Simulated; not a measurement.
# H8Al8Sr4, a composed functional: a self-consistent calculation at fixed positions

Program: an electronic-structure code (development build), plane waves with its own PAW datasets. The cell is a crystal's, with a point defect. It was generated, and needn't be a real material.

## Input

Lengths are in Å, energies in eV and positions fractional. Keys for the starting density, mixing and convergence are left out.

```yaml
crystal:
  lattice:
    - [4.561319, 8.030675, -0.090263]
    - [-4.539297, 8.017961, -0.089223]
    - [-0.000543, -0.054058, 4.950494]
  atoms:
    - { symbol: H, position: [0.176952, 0.171351, 0.087724] }
    - { symbol: H, position: [0.16435, 0.653581, 0.100947] }
    - { symbol: H, position: [0.649079, 0.181345, 0.078587] }
    - { symbol: H, position: [0.65711, 0.670926, 0.119665] }
    - { symbol: H, position: [0.336527, 0.356018, 0.89575] }
    - { symbol: H, position: [0.316599, 0.839174, 0.897751] }
    - { symbol: H, position: [0.825929, 0.33498, 0.912196] }
    - { symbol: H, position: [0.840527, 0.835299, 0.889458] }
    - { symbol: Al, position: [0.182582, 0.156146, 0.484692] }
    - { symbol: Al, position: [0.187805, 0.639206, 0.444304] }
    - { symbol: Al, position: [0.681155, 0.172855, 0.455202] }
    - { symbol: Al, position: [0.682112, 0.653244, 0.461361] }
    - { symbol: Al, position: [0.35512, 0.329733, 0.572886] }
    - { symbol: Al, position: [0.3364, 0.830572, 0.541973] }
    - { symbol: Sr, position: [0.851569, 0.33976, 0.54831] }
    - { symbol: Al, position: [0.855725, 0.820762, 0.51745] }
    - { symbol: Sr, position: [0.977734, 0.015364, 0.012624] }
    - { symbol: Al, position: [0.995778, 0.510957, 0.006021] }
    - { symbol: Sr, position: [0.506531, 0.989551, 0.017942] }
    - { symbol: Sr, position: [0.497429, 0.505331, 0.984029] }
kpoints:
  mp_grid: { grid: [3, 3, 4], shift: [0.5, 0.5, 0.0] }
magnetization:
  spin_polarized: false
scf:
  occupations: { method: fermi_dirac, width: 0.0223 }
  lower_state_search: "off"
hamiltonian:
  pseudopotentials: { kind: paw }
  xc: { exchange: b88, correlation: pbe }
basis:
  ecutwfc: 420
```

## Result

- Free energy: -18674.3917 eV per cell, -933.7196 eV per atom (its zero depends on the PAW datasets)
- Energy extrapolated to zero smearing: -18674.3898 eV per cell
- Valence electrons: 72
- k-points at the start of the run: 19
- Spin: not polarised

Electrons near each atom are the smooth valence density's integral over a sphere (radii in Å: H 0.66, Al 1.40, Sr 1.40). The spheres may overlap, only waves up to 11 Å⁻¹ are summed, and the values aren't ionic charges.

| Atom | Electrons |
|---|---|
| H 1 | 0.60 |
| H 2 | 0.65 |
| H 3 | 0.63 |
| H 4 | 0.66 |
| H 5 | 0.69 |
| H 6 | 0.65 |
| H 7 | 0.71 |
| H 8 | 0.63 |
| Al 9 | 2.05 |
| Al 10 | 2.14 |
| Al 11 | 2.10 |
| Al 12 | 2.19 |
| Al 13 | 2.20 |
| Al 14 | 2.06 |
| Sr 15 | 8.48 |
| Al 16 | 1.98 |
| Sr 17 | 8.00 |
| Al 18 | 1.56 |
| Sr 19 | 7.97 |
| Sr 20 | 8.02 |

Long-wave Fourier components of the smooth valence density, as its integral over the cell times exp(-iG·r), in electrons:

| h k l | d, Å | Re | Im |
|---|---|---|---|
| 1 1 0 | 8.023 | 8.84 | -5.55 |
| 1 0 0 | 7.925 | -2.64 | 6.21 |
| 0 1 0 | 7.907 | 1.93 | -5.35 |
| 0 0 1 | 4.950 | 10.1 | 1.37 |
| 2 1 0 | 4.617 | 10.4 | -0.40 |
| 1 2 0 | 4.606 | -10.5 | -0.45 |
| 1 -1 0 | 4.550 | -0.18 | 2.34 |
| 1 1 -1 | 4.255 | 1.94 | 3.37 |
| 1 0 -1 | 4.219 | -7.48 | -3.36 |
| 0 1 -1 | 4.216 | 5.74 | 6.50 |
| 1 0 1 | 4.177 | -8.90 | -2.43 |
| 0 1 1 | 4.175 | 9.73 | 1.37 |
| 1 1 1 | 4.171 | 5.09 | 6.27 |
| 2 2 0 | 4.011 | 7.00 | -2.09 |

This state isn't known to be the ground state.
